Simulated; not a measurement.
# Cl2O5Sr3Co2, PBE: a self-consistent calculation at fixed positions

Program: an electronic-structure code (development build), plane waves with its own PAW datasets. The cell matches entry 4002301 of the Crystallography Open Database, at 1.002 times its volume per atom.

## Input

Lengths are in Å, energies in eV and positions fractional. Keys for the starting density, mixing and convergence are left out.

```yaml
crystal:
  lattice:
    - [-1.95865184, 1.95865184, 12.01441901]
    - [1.95865184, -1.95865184, 12.01441901]
    - [1.95865184, 1.95865184, -12.01441901]
  atoms:
    - { symbol: Cl, position: [0.29469, 0.29469, 0.0] }
    - { symbol: Cl, position: [0.70531, 0.70531, 0.0] }
    - { symbol: O, position: [0.5, 0.5, 0.0] }
    - { symbol: Sr, position: [0.0, 0.0, 0.0] }
    - { symbol: Sr, position: [0.15723, 0.15723, 0.0] }
    - { symbol: Sr, position: [0.84277, 0.84277, 0.0] }
    - { symbol: Co, position: [0.4219, 0.4219, 0.0], spin: 3.0 }
    - { symbol: Co, position: [0.5781, 0.5781, 0.0], spin: -3.0 }
    - { symbol: O, position: [0.0899, 0.5899, 0.5] }
    - { symbol: O, position: [0.5899, 0.0899, 0.5] }
    - { symbol: O, position: [0.9101, 0.4101, 0.5] }
    - { symbol: O, position: [0.4101, 0.9101, 0.5] }
kpoints:
  mp_grid: { grid: [5, 5, 6], shift: [0.0, 0.0, 0.0] }
magnetization:
  spin_polarized: true
scf:
  occupations: { method: fermi_dirac }
  lower_state_search: "off"
hamiltonian:
  pseudopotentials: { kind: paw }
  xc: pbe
basis:
  ecutwfc: 420
```

## Result

- Free energy: -25892.4115 eV per cell, -2157.7010 eV per atom (its zero depends on the PAW datasets)
- Energy extrapolated to zero smearing: -25892.2627 eV per cell
- Valence electrons: 108
- k-points at the start of the run: 48
- Spin: collinear
- Total spin moment of the cell: about 0.0 μB

Electrons near each atom are the smooth valence density's integral over a sphere (radii in Å: Cl 1.28, O 0.95, Sr 1.40, Co 1.39). The spheres may overlap, only waves up to 11 Å⁻¹ are summed, and the values aren't ionic charges. The spin moments are the program's own, from other spheres that don't overlap.

| Atom | Electrons | Spin moment, μB |
|---|---|---|
| Cl 1 | 6.27 | 0.01 |
| Cl 2 | 6.27 | -0.01 |
| O 3 | 5.68 | 0.00 |
| Sr 4 | 7.99 | 0.00 |
| Sr 5 | 8.11 | 0.00 |
| Sr 6 | 8.11 | 0.00 |
| Co 7 | 17.12 | 2.05 |
| Co 8 | 17.12 | -2.05 |
| O 9 | 5.64 | -0.15 |
| O 10 | 5.64 | -0.15 |
| O 11 | 5.64 | 0.15 |
| O 12 | 5.64 | 0.15 |

Long-wave Fourier components of the smooth valence density, as its integral over the cell times exp(-iG·r), in electrons:

| h k l | d, Å | Re | Im |
|---|---|---|---|
| 1 1 -1 | 12.014 | 25.1 | 0.00 |
| 2 2 -2 | 6.007 | -18.4 | 0.00 |
| 3 3 -3 | 4.005 | -23.5 | 0.00 |
| 0 1 0 | 3.866 | -19.4 | 0.00 |
| 0 1 -1 | 3.866 | -19.4 | 0.00 |
| 1 0 0 | 3.866 | -19.4 | 0.00 |
| 1 0 -1 | 3.866 | -19.4 | 0.00 |
| 1 2 -2 | 3.519 | -6.50 | 0.00 |
| 1 2 -1 | 3.519 | -6.50 | 0.00 |
| 2 1 -1 | 3.519 | -6.50 | 0.00 |
| 2 1 -2 | 3.519 | -6.50 | 0.00 |
| 2 3 -3 | 3.036 | 14.3 | 0.00 |
| 2 3 -2 | 3.036 | 14.3 | 0.00 |
| 3 2 -3 | 3.036 | 14.3 | 0.00 |

This state isn't known to be the ground state.
